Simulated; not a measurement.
# In4Sr2As4Sn, a composed functional: a self-consistent calculation at fixed positions

Program: an electronic-structure code (development build), plane waves with its own PAW datasets. The cell is a crystal's, with a point defect. It was generated, and needn't be a real material.

## Input

Lengths are in Å, energies in eV and positions fractional. Keys for the starting density, mixing and convergence are left out.

```yaml
crystal:
  lattice:
    - [2.195935, 3.763509, -0.03958]
    - [-2.284833, 3.814835, -0.016431]
    - [-0.099293, -0.138705, 18.274675]
  atoms:
    - { symbol: In, position: [0.324425, 0.33213, 0.171039] }
    - { symbol: In, position: [0.666306, 0.657627, 0.672795] }
    - { symbol: In, position: [0.313922, 0.324712, 0.324609] }
    - { symbol: In, position: [0.658819, 0.677323, 0.823933] }
    - { symbol: Sr, position: [0.982501, 0.004391, 0.999953] }
    - { symbol: Sr, position: [0.015998, 0.989441, 0.497989] }
    - { symbol: As, position: [0.353959, 0.314725, 0.607971] }
    - { symbol: As, position: [0.647518, 0.674973, 0.110539] }
    - { symbol: As, position: [0.334176, 0.321678, 0.894064] }
    - { symbol: As, position: [0.652251, 0.676799, 0.392685] }
    - { symbol: Sn, position: [0.56035, 0.745368, 0.260274] }
kpoints:
  mp_grid: { grid: [5, 5, 1], shift: [0.5, 0.0, 0.5] }
magnetization:
  spin_polarized: false
scf:
  occupations: { method: fermi_dirac }
  lower_state_search: "off"
hamiltonian:
  pseudopotentials: { kind: paw }
  xc: { exchange: { slater: 0.36, b88: 0.64 }, correlation: pbe }
basis:
  ecutwfc: 420
```

## Result

- Free energy: -54407.2895 eV per cell, -4946.1172 eV per atom (its zero depends on the PAW datasets)
- Energy extrapolated to zero smearing: -54407.2215 eV per cell
- Valence electrons: 146
- k-points at the start of the run: 13
- Spin: not polarised

Electrons near each atom are the smooth valence density's integral over a sphere (radii in Å: In 1.40, Sr 1.40, As 1.40, Sn 1.40). The spheres may overlap, only waves up to 11 Å⁻¹ are summed, and the values aren't ionic charges.

| Atom | Electrons |
|---|---|
| In 1 | 11.52 |
| In 2 | 11.40 |
| In 3 | 11.63 |
| In 4 | 11.37 |
| Sr 5 | 8.02 |
| Sr 6 | 8.02 |
| As 7 | 13.99 |
| As 8 | 14.08 |
| As 9 | 13.98 |
| As 10 | 14.20 |
| Sn 11 | 12.59 |

Long-wave Fourier components of the smooth valence density, as its integral over the cell times exp(-iG·r), in electrons:

| h k l | d, Å | Re | Im |
|---|---|---|---|
| 0 0 1 | 18.272 | -0.88 | -14.0 |
| 0 0 2 | 9.136 | -10.7 | 1.06 |
| 0 0 3 | 6.091 | 2.04 | 11.5 |
| 0 0 4 | 4.568 | -34.6 | -1.52 |
| 0 1 0 | 3.896 | -26.3 | 9.39 |
| 1 0 0 | 3.817 | -40.9 | 2.19 |
| 0 1 1 | 3.812 | 7.79 | -0.92 |
| 0 1 -1 | 3.809 | -8.09 | -1.58 |
| 1 1 0 | 3.788 | -33.8 | -11.0 |
| 1 0 -1 | 3.749 | 1.64 | -8.03 |
| 1 0 1 | 3.724 | 0.17 | 7.42 |
| 1 1 -1 | 3.720 | 7.55 | -2.50 |
| 1 1 1 | 3.698 | -7.57 | 5.75 |
| 0 0 5 | 3.655 | -3.07 | -7.52 |

This state isn't known to be the ground state.
